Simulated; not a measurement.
# Sn2Tb2Nd2, r2SCAN: a self-consistent calculation at fixed positions

Program: an electronic-structure code (development build), plane waves with its own PAW datasets. The cell is a known structure type with other elements put in, at an estimated volume. It was generated, and needn't be a real material.

## Input

Lengths are in Å, energies in eV and positions fractional. Keys for the starting density, mixing and convergence are left out.

```yaml
crystal:
  lattice:
    - [4.497977, 0.0, 0.0]
    - [0.0, 4.497977, 0.0]
    - [0.0, 0.0, 8.502827]
  atoms:
    - { symbol: Sn, position: [0.25, 0.25, 0.2427] }
    - { symbol: Sn, position: [0.75, 0.75, 0.7573] }
    - { symbol: Tb, position: [0.25, 0.25, 0.6526] }
    - { symbol: Tb, position: [0.75, 0.75, 0.3474] }
    - { symbol: Nd, position: [0.75, 0.25, 0.0] }
    - { symbol: Nd, position: [0.25, 0.75, 0.0] }
kpoints:
  mp_grid: { grid: [4, 4, 2], shift: [0.5, 0.5, 0.5] }
magnetization:
  spin_polarized: false
scf:
  occupations: { method: fermi_dirac }
  lower_state_search: standard
hamiltonian:
  pseudopotentials: { kind: paw }
  xc: r2scan
basis:
  ecutwfc: 500
```

## Result

- Free energy: -46668.2530 eV per cell, -7778.0422 eV per atom (its zero depends on the PAW datasets)
- Energy extrapolated to zero smearing: -46667.8126 eV per cell
- Valence electrons: 94
- k-points at the start of the run: 16 (the crystal's symmetry wasn't imposed)
- Spin: not polarised

Electrons near each atom are the smooth valence density's integral over a sphere (radii in Å: Sn 1.40, Tb 1.40, Nd 1.40). The spheres may overlap, only waves up to 11 Å⁻¹ are summed, and the values aren't ionic charges.

| Atom | Electrons |
|---|---|
| Sn 1 | 12.53 |
| Sn 2 | 12.53 |
| Tb 3 | 16.72 |
| Tb 4 | 16.72 |
| Nd 5 | 11.76 |
| Nd 6 | 11.76 |

Long-wave Fourier components of the smooth valence density, as its integral over the cell times exp(-iG·r), in electrons:

| h k l | d, Å | Re | Im |
|---|---|---|---|
| 0 0 1 | 8.503 | 6.17 | 0.00 |
| 0 0 2 | 4.251 | -12.3 | 0.00 |
| 0 1 1 | 3.976 | 2.47 | 0.00 |
| 0 1 -1 | 3.976 | -2.47 | 0.00 |
| 1 0 1 | 3.976 | 2.46 | 0.00 |
| 1 0 -1 | 3.976 | -2.49 | 0.00 |
| 1 1 0 | 3.181 | -27.5 | 0.00 |
| 1 -1 0 | 3.181 | 27.5 | 0.00 |
| 0 1 2 | 3.090 | -23.7 | 0.00 |
| 0 1 -2 | 3.090 | 23.7 | 0.00 |
| 1 0 2 | 3.090 | -23.7 | 0.00 |
| 1 0 -2 | 3.090 | 23.7 | 0.00 |
| 1 1 1 | 2.979 | 25.3 | 0.00 |
| 1 1 -1 | 2.979 | 25.3 | 0.00 |

This state isn't known to be the ground state.
